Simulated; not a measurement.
# Hf2Co4Sn2, PBE +U: a self-consistent calculation at fixed positions

Program: an electronic-structure code (development build), plane waves with its own PAW datasets. The cell is strained, with displaced atoms. It was generated, and needn't be a real material.

## Input

Lengths are in Å, energies in eV and positions fractional. Keys for the starting density, mixing and convergence are left out.

```yaml
crystal:
  lattice:
    - [-3.023818, 6.138188, 3.142091]
    - [3.024128, 0.011184, 3.120033]
    - [3.07177, 3.111298, -0.036458]
  atoms:
    - { symbol: Hf, position: [0.990586, 0.038332, 0.969158] }
    - { symbol: Hf, position: [0.503753, 0.557561, 0.990313] }
    - { symbol: Co, position: [0.147075, 0.403624, 0.214062] }
    - { symbol: Co, position: [0.618873, 0.879484, 0.210314] }
    - { symbol: Co, position: [0.39845, 0.172817, 0.738648] }
    - { symbol: Co, position: [0.868287, 0.570745, 0.795339] }
    - { symbol: Sn, position: [0.239197, 0.745659, 0.508833] }
    - { symbol: Sn, position: [0.740869, 0.236234, 0.566009] }
kpoints:
  mp_grid: { grid: [3, 5, 5], shift: [0.5, 0.5, 0.5] }
magnetization:
  spin_polarized: false
scf:
  occupations: { method: gaussian, width: 0.2581 }
  lower_state_search: "off"
hamiltonian:
  pseudopotentials: { kind: paw }
  xc: pbe
  hubbard:
    projectors: all-electron-ortho-atomic
    sites: [{ species: Co, l: d, u: 7.06, j: 0.9 }]
basis:
  ecutwfc: 420
```

## Result

- Free energy: -63978.5706 eV per cell, -7997.3213 eV per atom (its zero depends on the PAW datasets)
- Energy extrapolated to zero smearing: -63978.4567 eV per cell
- Valence electrons: 148
- k-points at the start of the run: 38
- Spin: not polarised

Electrons near each atom are the smooth valence density's integral over a sphere (radii in Å: Hf 1.40, Co 1.39, Sn 1.40). The spheres may overlap, only waves up to 11 Å⁻¹ are summed, and the values aren't ionic charges.

| Atom | Electrons |
|---|---|
| Hf 1 | 24.11 |
| Hf 2 | 24.27 |
| Co 3 | 17.00 |
| Co 4 | 17.21 |
| Co 5 | 17.05 |
| Co 6 | 17.19 |
| Sn 7 | 12.55 |
| Sn 8 | 12.67 |

Eigenvalues of the Hubbard occupation matrices (for one spin):

- Co 3 3d: 0.68 0.83 0.85 0.87 0.89
- Co 4 3d: 0.71 0.77 0.87 0.88 0.89
- Co 5 3d: 0.70 0.74 0.88 0.89 0.90
- Co 6 3d: 0.74 0.82 0.85 0.85 0.87

Long-wave Fourier components of the smooth valence density, as the integral over the cell of the density times exp(-iG·r), in electrons:

| h k l | d, Å | Re | Im |
|---|---|---|---|
| 1 0 0 | 7.120 | -4.05 | 2.34 |
| 0 1 0 | 3.761 | -6.25 | -2.43 |
| 1 0 1 | 3.754 | -4.62 | 7.81 |
| 0 1 1 | 3.688 | 7.67 | 3.29 |
| 0 0 1 | 3.617 | 29.8 | 9.45 |
| 1 1 1 | 3.562 | 13.1 | -3.27 |
| 2 0 0 | 3.560 | 19.9 | -1.03 |
| 1 -1 0 | 3.543 | 14.3 | 12.7 |
| 1 1 0 | 3.143 | 1.75 | -3.26 |
| 2 0 1 | 3.087 | 0.38 | 5.87 |
| 1 -1 -1 | 3.047 | -0.76 | 14.5 |
| 1 0 -1 | 2.871 | 7.92 | 3.27 |
| 2 1 1 | 2.845 | 9.97 | 7.13 |
| 2 -1 0 | 2.794 | -1.67 | -3.09 |

This state isn't known to be the ground state. Spin polarisation was switched off, and a magnetic state may lie much lower.
